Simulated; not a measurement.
# VO3Ba, a composed functional: a self-consistent calculation at fixed positions

Program: an electronic-structure code (development build), plane waves with its own PAW datasets. The cell is a known structure type with other elements put in, at an estimated volume. It was generated, and needn't be a real material.

## Input

Lengths are in Å, energies in eV and positions fractional. Keys for the starting density, mixing and convergence are left out.

```yaml
crystal:
  lattice:
    - [4.085674, 0.0, 0.0]
    - [0.0, 4.085674, 0.0]
    - [0.0, 0.0, 4.085674]
  atoms:
    - { symbol: V, position: [0.5, 0.5, 0.5], spin: 2.0 }
    - { symbol: O, position: [0.5, 0.5, 0.0] }
    - { symbol: O, position: [0.0, 0.5, 0.5] }
    - { symbol: O, position: [0.5, 0.0, 0.5] }
    - { symbol: Ba, position: [0.0, 0.0, 0.0] }
kpoints:
  mp_grid: { grid: [5, 5, 5], shift: [0, 0, 0] }
magnetization:
  spin_polarized: true
scf:
  occupations: { method: fermi_dirac, width: 0.0101 }
hamiltonian:
  pseudopotentials: { kind: paw }
  xc:
    exchange: hjs_pbesol
    correlation: pbesol
    exx: { coeff: 0.211, omega: 0.224 }
basis:
  ecutwfc: 420
```

## Result

- Free energy: -10469.7773 eV per cell, -2093.9555 eV per atom (its zero depends on the PAW datasets)
- Energy extrapolated to zero smearing: -10469.7772 eV per cell
- Valence electrons: 41
- k-points at the start of the run: 10
- Spin: collinear
- Total spin moment of the cell: about 1.0 μB

Electrons near each atom are the smooth valence density's integral over a sphere (radii in Å: V 1.40, O 0.95, Ba 1.40). The spheres may overlap, only waves up to 11 Å⁻¹ are summed, and the values aren't ionic charges. The spin moments are the program's own, from other spheres that don't overlap.

| Atom | Electrons | Spin moment, μB |
|---|---|---|
| V 1 | 12.41 | 0.88 |
| O 2 | 5.65 | -0.02 |
| O 3 | 5.65 | -0.02 |
| O 4 | 5.65 | -0.02 |
| Ba 5 | 7.38 | 0.00 |

Long-wave Fourier components of the smooth valence density, as its integral over the cell times exp(-iG·r), in electrons:

| h k l | d, Å | Re | Im |
|---|---|---|---|
| 0 0 1 | 4.086 | -9.52 | 0.00 |
| 0 1 0 | 4.086 | -9.52 | 0.00 |
| 1 0 0 | 4.086 | -9.52 | 0.00 |
| 0 1 1 | 2.889 | 6.69 | 0.00 |
| 0 1 -1 | 2.889 | 6.58 | 0.00 |
| 1 0 1 | 2.889 | 6.58 | 0.00 |
| 1 0 -1 | 2.889 | 6.69 | 0.00 |
| 1 1 0 | 2.889 | 6.69 | 0.00 |
| 1 -1 0 | 2.889 | 6.58 | 0.00 |
| 1 1 1 | 2.359 | 6.29 | 0.00 |
| 1 1 -1 | 2.359 | 6.29 | 0.00 |
| 1 -1 1 | 2.359 | 6.38 | 0.00 |
| 1 -1 -1 | 2.359 | 6.29 | 0.00 |
| 0 0 2 | 2.043 | 16.1 | 0.00 |

This state isn't known to be the ground state.
